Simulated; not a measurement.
# Ir3Li3Ga6, r2SCAN: a self-consistent calculation at fixed positions

Program: an electronic-structure code (development build), plane waves with its own PAW datasets. The cell is a slab in vacuum. It was generated, and needn't be a real material.

## Input

Lengths are in Å, energies in eV and positions fractional. Keys for the starting density, mixing and convergence are left out.

```yaml
crystal:
  lattice:
    - [4.30776, 0.0, 0.0]
    - [2.10957, 3.745166, 0.0]
    - [0.0, 0.0, 20.197186]
  atoms:
    - { symbol: Ir, position: [0.037118, 0.006173, 0.011509] }
    - { symbol: Ir, position: [0.420781, 0.390718, 0.196307] }
    - { symbol: Ir, position: [0.650613, 0.641674, 0.360099] }
    - { symbol: Li, position: [0.726969, 0.641282, 0.110132] }
    - { symbol: Li, position: [0.113515, 0.920595, 0.288359] }
    - { symbol: Li, position: [0.414499, 0.204752, 0.457356] }
    - { symbol: Ga, position: [0.417458, 0.3005, 0.06482] }
    - { symbol: Ga, position: [0.710726, 0.597104, 0.239635] }
    - { symbol: Ga, position: [0.046506, 0.982577, 0.398492] }
    - { symbol: Ga, position: [0.988528, 0.06654, 0.155929] }
    - { symbol: Ga, position: [0.412789, 0.292883, 0.324617] }
    - { symbol: Ga, position: [0.795377, 0.516532, 0.505441] }
kpoints:
  mp_grid: { grid: [5, 5, 1], shift: [0.5, 0.0, 0.0] }
magnetization:
  spin_polarized: false
scf:
  occupations: { method: fermi_dirac }
  lower_state_search: "off"
hamiltonian:
  pseudopotentials: { kind: paw }
  xc: r2scan
basis:
  ecutwfc: 500
```

## Result

- Free energy: -59201.0023 eV per cell, -4933.4169 eV per atom (its zero depends on the PAW datasets)
- Energy extrapolated to zero smearing: -59200.9220 eV per cell
- Valence electrons: 138
- k-points at the start of the run: 13
- Spin: not polarised

Electrons near each atom are the smooth valence density's integral over a sphere (radii in Å: Ir 1.40, Li 1.40, Ga 1.40). The spheres may overlap, only waves up to 11 Å⁻¹ are summed, and the values aren't ionic charges.

| Atom | Electrons |
|---|---|
| Ir 1 | 15.66 |
| Ir 2 | 16.50 |
| Ir 3 | 16.30 |
| Li 4 | 2.99 |
| Li 5 | 3.39 |
| Li 6 | 2.84 |
| Ga 7 | 12.01 |
| Ga 8 | 12.98 |
| Ga 9 | 12.26 |
| Ga 10 | 12.33 |
| Ga 11 | 12.43 |
| Ga 12 | 11.68 |

Long-wave Fourier components of the smooth valence density, as the integral over the cell of the density times exp(-iG·r), in electrons:

| h k l | d, Å | Re | Im |
|---|---|---|---|
| 0 0 1 | 20.197 | 1.14 | -82.8 |
| 0 0 2 | 10.099 | 0.95 | 2.33 |
| 0 0 3 | 6.732 | 8.02 | -14.8 |
| 0 0 4 | 5.049 | 4.27 | -2.75 |
| 0 0 5 | 4.039 | 17.0 | 7.19 |
| 1 0 0 | 3.753 | -3.80 | 7.90 |
| 0 1 0 | 3.745 | -8.69 | -13.5 |
| 1 1 0 | 3.715 | 19.3 | -8.69 |
| 1 0 1 | 3.690 | 7.46 | -3.03 |
| 1 0 -1 | 3.690 | 1.08 | -29.4 |
| 0 1 1 | 3.682 | 8.26 | -3.81 |
| 0 1 -1 | 3.682 | 24.1 | -24.6 |
| 1 1 1 | 3.654 | 14.7 | 7.69 |
| 1 1 -1 | 3.654 | 15.1 | 28.7 |

This state isn't known to be the ground state.
